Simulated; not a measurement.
# Y3InNi, HSE06: a self-consistent calculation at fixed positions

Program: an electronic-structure code (development build), plane waves with its own PAW datasets. The cell is a known structure type with other elements put in, then strained and with its atoms displaced. It was generated, and needn't be a real material.

## Input

Lengths are in Å, energies in eV and positions fractional. Keys for the starting density, mixing and convergence are left out.

```yaml
crystal:
  lattice:
    - [5.014843, -0.031023, -0.031525]
    - [-0.031023, 5.009475, 0.021524]
    - [-0.031525, 0.021524, 4.977813]
  atoms:
    - { symbol: "Y", position: [0.510872, 0.508865, 0.004071] }
    - { symbol: "Y", position: [0.004984, 0.498573, 0.492254] }
    - { symbol: "Y", position: [0.504615, 0.99235, 0.496966] }
    - { symbol: In, position: [0.995554, 0.008456, 0.005801] }
    - { symbol: Ni, position: [0.499293, 0.503924, 0.496487] }
kpoints:
  mp_grid: { grid: [2, 2, 2], shift: [0, 0, 0] }
magnetization:
  spin_polarized: false
scf:
  occupations: { method: gaussian, width: 0.1071 }
hamiltonian:
  pseudopotentials: { kind: paw }
  xc: hse06
basis:
  ecutwfc: 420
```

## Result

The hybrid ran on the mesh above. Its free energy and density were then corrected to a 4×4×4 mesh, by adding the change that a PBE run showed between the two meshes.

- Free energy: -22993.4676 eV per cell, -4598.6935 eV per atom (its zero depends on the PAW datasets)
- Valence electrons: 64
- k-points at the start of the run: 8
- Spin: not polarised

Electrons near each atom are the smooth valence density's integral over a sphere (radii in Å: Y 1.40, In 1.40, Ni 1.38). The spheres may overlap, only waves up to 11 Å⁻¹ are summed, and the values aren't ionic charges.

| Atom | Electrons |
|---|---|
| Y 1 | 8.97 |
| Y 2 | 8.95 |
| Y 3 | 8.96 |
| In 4 | 11.46 |
| Ni 5 | 18.31 |

Long-wave Fourier components of the smooth valence density, as its integral over the cell times exp(-iG·r), in electrons:

| h k l | d, Å | Re | Im |
|---|---|---|---|
| 1 0 0 | 5.014 | -13.7 | 0.76 |
| 0 1 0 | 5.009 | -13.7 | 0.61 |
| 0 0 1 | 4.977 | -13.7 | -1.50 |
| 1 -1 0 | 3.566 | 17.3 | 1.81 |
| 1 0 -1 | 3.555 | 17.3 | 0.77 |
| 0 1 1 | 3.546 | 17.2 | -0.40 |
| 1 1 0 | 3.522 | 17.2 | -1.25 |
| 0 1 -1 | 3.516 | 17.2 | -1.08 |
| 1 0 1 | 3.511 | 17.2 | 0.73 |
| 1 -1 -1 | 2.920 | 8.91 | -0.08 |
| 1 1 -1 | 2.879 | 8.64 | -0.16 |
| 1 -1 1 | 2.878 | 8.66 | -0.81 |
| 1 1 1 | 2.871 | 8.53 | -0.88 |
| 2 0 0 | 2.507 | 31.0 | -0.64 |

This state isn't known to be the ground state.
